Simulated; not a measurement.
# CHf, PBE: a self-consistent calculation at fixed positions

Program: an electronic-structure code (development build), plane waves with its own PAW datasets. The cell matches entry 9008641 of the Crystallography Open Database, at 1.164 times its volume per atom.

## Input

Lengths are in Å, energies in eV and positions fractional. Keys for the starting density, mixing and convergence are left out.

```yaml
crystal:
  lattice:
    - [0.0, 2.344479, 2.344479]
    - [2.344479, 0.0, 2.344479]
    - [2.344479, 2.344479, 0.0]
  atoms:
    - { symbol: C, position: [0.0, 0.0, 0.0], spin: 0.5 }
    - { symbol: Hf, position: [0.5, 0.5, 0.5], spin: 0.5 }
kpoints:
  mp_grid: { grid: [7, 7, 7], shift: [0.0, 0.0, 0.0] }
magnetization:
  spin_polarized: true
scf:
  occupations: { method: fermi_dirac, width: 0.0373 }
hamiltonian:
  pseudopotentials: { kind: paw }
  xc: pbe
basis:
  ecutwfc: 420
total_charge: -1.0
```

## Result

- Free energy: -15953.3689 eV per cell, -7976.6845 eV per atom (its zero depends on the PAW datasets)
- Energy extrapolated to zero smearing: -15953.3667 eV per cell
- Valence electrons: 31
- k-points at the start of the run: 20
- Spin: collinear, with every site's spin moment under 0.01 μB

Electrons near each atom are the smooth valence density's integral over a sphere (radii in Å: C 1.06, Hf 1.40). The spheres may overlap, only waves up to 11 Å⁻¹ are summed, and the values aren't ionic charges.

| Atom | Electrons |
|---|---|
| C 1 | 4.07 |
| Hf 2 | 24.69 |

Long-wave Fourier components of the smooth valence density, as its integral over the cell times exp(-iG·r), in electrons:

| h k l | d, Å | Re | Im |
|---|---|---|---|
| 0 0 1 | 2.707 | -14.0 | 0.00 |
| 0 1 0 | 2.707 | -14.0 | 0.00 |
| 1 0 0 | 2.707 | -14.0 | 0.00 |
| 1 1 1 | 2.707 | -14.0 | 0.00 |
| 0 1 1 | 2.345 | 16.1 | 0.00 |
| 1 0 1 | 2.345 | 16.1 | 0.00 |
| 1 1 0 | 2.345 | 16.1 | 0.00 |
| 1 2 1 | 1.658 | 10.0 | 0.00 |
| 2 1 1 | 1.658 | 10.0 | 0.00 |
| 0 1 -1 | 1.658 | 10.0 | 0.00 |
| 1 0 -1 | 1.658 | 10.0 | 0.00 |
| 1 1 2 | 1.658 | 10.0 | 0.00 |
| 1 -1 0 | 1.658 | 10.0 | 0.00 |
| 0 1 2 | 1.414 | -6.60 | 0.00 |

This state isn't known to be the ground state.
